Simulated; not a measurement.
# S2Ta, r2SCAN +U: a self-consistent calculation at fixed positions

Program: an electronic-structure code (development build), plane waves with its own PAW datasets. The cell is strained, with displaced atoms. It was generated, and needn't be a real material.

## Input

Lengths are in Å, energies in eV and positions fractional. Keys for the starting density, mixing and convergence are left out.

```yaml
crystal:
  lattice:
    - [0.841504, -3.157931, 0.005911]
    - [0.846624, -1.457551, -2.769259]
    - [6.285507, 0.020871, 0.001139]
  atoms:
    - { symbol: S, position: [0.722282, 0.727507, 0.736572] }
    - { symbol: S, position: [0.236578, 0.284975, 0.241481] }
    - { symbol: Ta, position: [0.014663, 0.009083, 0.005332] }
kpoints:
  mp_grid: { grid: [6, 6, 3], shift: [0.0, 0.0, 0.0] }
magnetization:
  spin_polarized: false
scf:
  occupations: { method: fermi_dirac }
  lower_state_search: "off"
hamiltonian:
  pseudopotentials: { kind: paw }
  xc: r2scan
  hubbard:
    projectors: all-electron-ortho-atomic
    sites: [{ species: Ta, l: d, u_eff: 1.24 }]
basis:
  ecutwfc: 500
```

## Result

- Free energy: -11757.4967 eV per cell, -3919.1656 eV per atom (its zero depends on the PAW datasets)
- Energy extrapolated to zero smearing: -11757.4674 eV per cell
- Valence electrons: 25
- k-points at the start of the run: 56
- Spin: not polarised

Electrons near each atom are the smooth valence density's integral over a sphere (radii in Å: S 1.32, Ta 1.40). The spheres may overlap, only waves up to 11 Å⁻¹ are summed, and the values aren't ionic charges.

| Atom | Electrons |
|---|---|
| S 1 | 5.51 |
| S 2 | 5.72 |
| Ta 3 | 11.57 |

Eigenvalues of the Hubbard occupation matrices (for one spin):

- Ta 3 5d: 0.36 0.36 0.39 0.41 0.43

Long-wave Fourier components of the smooth valence density, as the integral over the cell of the density times exp(-iG·r), in electrons:

| h k l | d, Å | Re | Im |
|---|---|---|---|
| 0 0 1 | 6.003 | 10.5 | -0.35 |
| 0 0 2 | 3.001 | 1.29 | -1.18 |
| 1 0 0 | 2.799 | 5.79 | -0.62 |
| 1 1 1 | 2.784 | 6.97 | -0.93 |
| 0 1 0 | 2.772 | 5.10 | -0.32 |
| 1 0 1 | 2.695 | 1.46 | -1.60 |
| 1 1 0 | 2.692 | 1.50 | -1.25 |
| 0 1 1 | 2.683 | 1.47 | -0.64 |
| 1 0 -1 | 2.403 | 8.04 | -0.08 |
| 1 1 2 | 2.387 | 7.71 | -0.32 |
| 0 1 -1 | 2.378 | 7.77 | -0.45 |
| 1 1 -1 | 2.223 | 3.54 | -0.55 |
| 0 1 2 | 2.219 | 4.59 | -0.46 |
| 1 0 2 | 2.218 | 4.20 | -0.66 |

This state isn't known to be the ground state.
